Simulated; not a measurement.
# S8Sc4Mn2, PBE: a self-consistent calculation at fixed positions

Program: an electronic-structure code (development build), plane waves with its own PAW datasets. The cell is strained, with displaced atoms. It was generated, and needn't be a real material.

## Input

Lengths are in Å, energies in eV and positions fractional. Keys for the starting density, mixing and convergence are left out.

```yaml
crystal:
  lattice:
    - [0.054266, 5.119409, 5.120137]
    - [5.472966, -0.039075, 5.213478]
    - [5.578648, 5.318433, -0.144757]
  atoms:
    - { symbol: S, position: [0.22722, 0.272119, 0.272486] }
    - { symbol: S, position: [0.297106, 0.715846, 0.755451] }
    - { symbol: S, position: [0.244371, 0.275638, 0.723615] }
    - { symbol: S, position: [0.754735, 0.278825, 0.735353] }
    - { symbol: S, position: [0.732089, 0.259104, 0.238123] }
    - { symbol: S, position: [0.750025, 0.755807, 0.710957] }
    - { symbol: S, position: [0.241147, 0.742376, 0.281587] }
    - { symbol: S, position: [0.736631, 0.736654, 0.273031] }
    - { symbol: Sc, position: [0.501484, 0.50134, 0.517971] }
    - { symbol: Sc, position: [0.998356, 0.514365, 0.475273] }
    - { symbol: Sc, position: [0.523893, 0.505087, 0.991212] }
    - { symbol: Sc, position: [0.5137, 0.989162, 0.496222] }
    - { symbol: Mn, position: [0.120388, 0.124154, 0.111444], spin: 4.5 }
    - { symbol: Mn, position: [0.875255, 0.879049, 0.858528], spin: 4.5 }
kpoints:
  mp_grid: { grid: [3, 3, 3], shift: [0.0, 0.0, 0.5] }
magnetization:
  spin_polarized: true
scf:
  occupations: { method: fermi_dirac }
hamiltonian:
  pseudopotentials: { kind: paw }
  xc: pbe
basis:
  ecutwfc: 420
```

## Result

- Free energy: -23577.8921 eV per cell, -1684.1352 eV per atom (its zero depends on the PAW datasets)
- Energy extrapolated to zero smearing: -23577.8911 eV per cell
- Valence electrons: 122
- k-points at the start of the run: 14
- Spin: collinear
- Total spin moment of the cell: about 0.0 μB

Electrons near each atom are the smooth valence density's integral over a sphere (radii in Å: S 1.32, Sc 1.40, Mn 1.40). The spheres may overlap, only waves up to 11 Å⁻¹ are summed, and the values aren't ionic charges. The spin moments are the program's own, from other spheres that don't overlap.

| Atom | Electrons | Spin moment, μB |
|---|---|---|
| S 1 | 5.39 | 0.02 |
| S 2 | 5.48 | -0.02 |
| S 3 | 5.40 | 0.02 |
| S 4 | 5.46 | -0.03 |
| S 5 | 5.48 | 0.03 |
| S 6 | 5.52 | -0.02 |
| S 7 | 5.43 | 0.03 |
| S 8 | 5.46 | -0.02 |
| Sc 9 | 9.66 | 0.01 |
| Sc 10 | 9.77 | 0.01 |
| Sc 11 | 9.59 | 0.01 |
| Sc 12 | 9.58 | 0.00 |
| Mn 13 | 14.07 | 4.00 |
| Mn 14 | 13.87 | -4.17 |

Long-wave Fourier components of the smooth valence density, as its integral over the cell times exp(-iG·r), in electrons:

| h k l | d, Å | Re | Im |
|---|---|---|---|
| 0 0 1 | 6.319 | -4.19 | 1.59 |
| 0 1 0 | 6.159 | -3.53 | 1.62 |
| 1 1 1 | 6.087 | 3.17 | -0.98 |
| 1 0 0 | 6.007 | -0.16 | 2.71 |
| 0 1 1 | 5.497 | 0.47 | -3.60 |
| 1 1 0 | 5.235 | 0.60 | -1.57 |
| 1 0 1 | 5.233 | -0.03 | -3.04 |
| 1 1 2 | 3.847 | -23.1 | -6.89 |
| 1 0 -1 | 3.807 | 23.0 | 1.83 |
| 0 1 -1 | 3.788 | 23.0 | -3.31 |
| 1 2 1 | 3.775 | -23.2 | -3.49 |
| 1 -1 0 | 3.735 | 23.3 | 2.53 |
| 2 1 1 | 3.620 | -22.6 | -0.16 |
| 0 1 2 | 3.335 | -28.0 | -2.15 |

This state isn't known to be the ground state.
